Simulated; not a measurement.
# Li2CaF7Hf, r2SCAN: a self-consistent calculation at fixed positions

Program: an electronic-structure code (development build), plane waves with its own PAW datasets. The cell is a crystal's, with a point defect. It was generated, and needn't be a real material.

## Input

Lengths are in Å, energies in eV and positions fractional. Keys for the starting density, mixing and convergence are left out.

```yaml
crystal:
  lattice:
    - [0.000596, 5.059772, -0.000659]
    - [5.062087, 0.000596, 0.002861]
    - [2.528392, 2.530863, -5.222348]
  atoms:
    - { symbol: Li, position: [0.493743, 0.491857, 0.009625] }
    - { symbol: Ca, position: [0.008325, 0.01093, 0.991957] }
    - { symbol: F, position: [0.561491, 0.691317, 0.182324] }
    - { symbol: F, position: [0.269871, 0.120761, 0.175738] }
    - { symbol: F, position: [0.878013, 0.451047, 0.827601] }
    - { symbol: F, position: [0.997972, 0.614243, 0.354848] }
    - { symbol: F, position: [0.392725, 0.367265, 0.642033] }
    - { symbol: F, position: [0.647216, 0.04198, 0.345982] }
    - { symbol: F, position: [0.966486, 0.977351, 0.653103] }
    - { symbol: Hf, position: [0.247356, 0.751148, 0.500159] }
    - { symbol: Li, position: [0.765607, 0.247071, 0.495929] }
kpoints:
  mp_grid: { grid: [4, 4, 4], shift: [0.0, 0.0, 0.0] }
magnetization:
  spin_polarized: false
scf:
  occupations: { method: fermi_dirac }
  lower_state_search: "off"
hamiltonian:
  pseudopotentials: { kind: paw }
  xc: r2scan
basis:
  ecutwfc: 500
```

## Result

- Free energy: -23651.9545 eV per cell, -2150.1777 eV per atom (its zero depends on the PAW datasets)
- Energy extrapolated to zero smearing: -23651.8995 eV per cell
- Valence electrons: 91
- k-points at the start of the run: 36
- Spin: not polarised

Electrons near each atom are the smooth valence density's integral over a sphere (radii in Å: Li 1.40, Ca 1.40, F 0.96, Hf 1.40). The spheres may overlap, only waves up to 11 Å⁻¹ are summed, and the values aren't ionic charges.

| Atom | Electrons |
|---|---|
| Li 1 | 3.59 |
| Ca 2 | 8.56 |
| F 3 | 6.79 |
| F 4 | 6.80 |
| F 5 | 6.79 |
| F 6 | 6.79 |
| F 7 | 6.79 |
| F 8 | 6.78 |
| F 9 | 6.81 |
| Hf 10 | 24.20 |
| Li 11 | 3.71 |

Long-wave Fourier components of the smooth valence density, as its integral over the cell times exp(-iG·r), in electrons:

| h k l | d, Å | Re | Im |
|---|---|---|---|
| 0 0 1 | 5.223 | -21.0 | -5.87 |
| 0 1 0 | 4.558 | 4.88 | 16.7 |
| 1 0 1 | 4.554 | 0.79 | 27.3 |
| 0 1 1 | 4.553 | 9.64 | -25.4 |
| 1 0 0 | 4.553 | 7.27 | -16.3 |
| 1 1 1 | 3.579 | -18.3 | -5.42 |
| 1 -1 0 | 3.578 | -7.76 | -4.09 |
| 1 -1 1 | 2.953 | 27.5 | 4.38 |
| 1 1 0 | 2.953 | 18.7 | 1.67 |
| 1 1 2 | 2.952 | 26.2 | -5.95 |
| 1 -1 -1 | 2.951 | 23.4 | -5.47 |
| 0 1 -1 | 2.870 | -5.97 | -9.67 |
| 1 0 2 | 2.869 | -7.81 | -7.00 |
| 1 0 -1 | 2.868 | 1.54 | 5.34 |

This state isn't known to be the ground state.
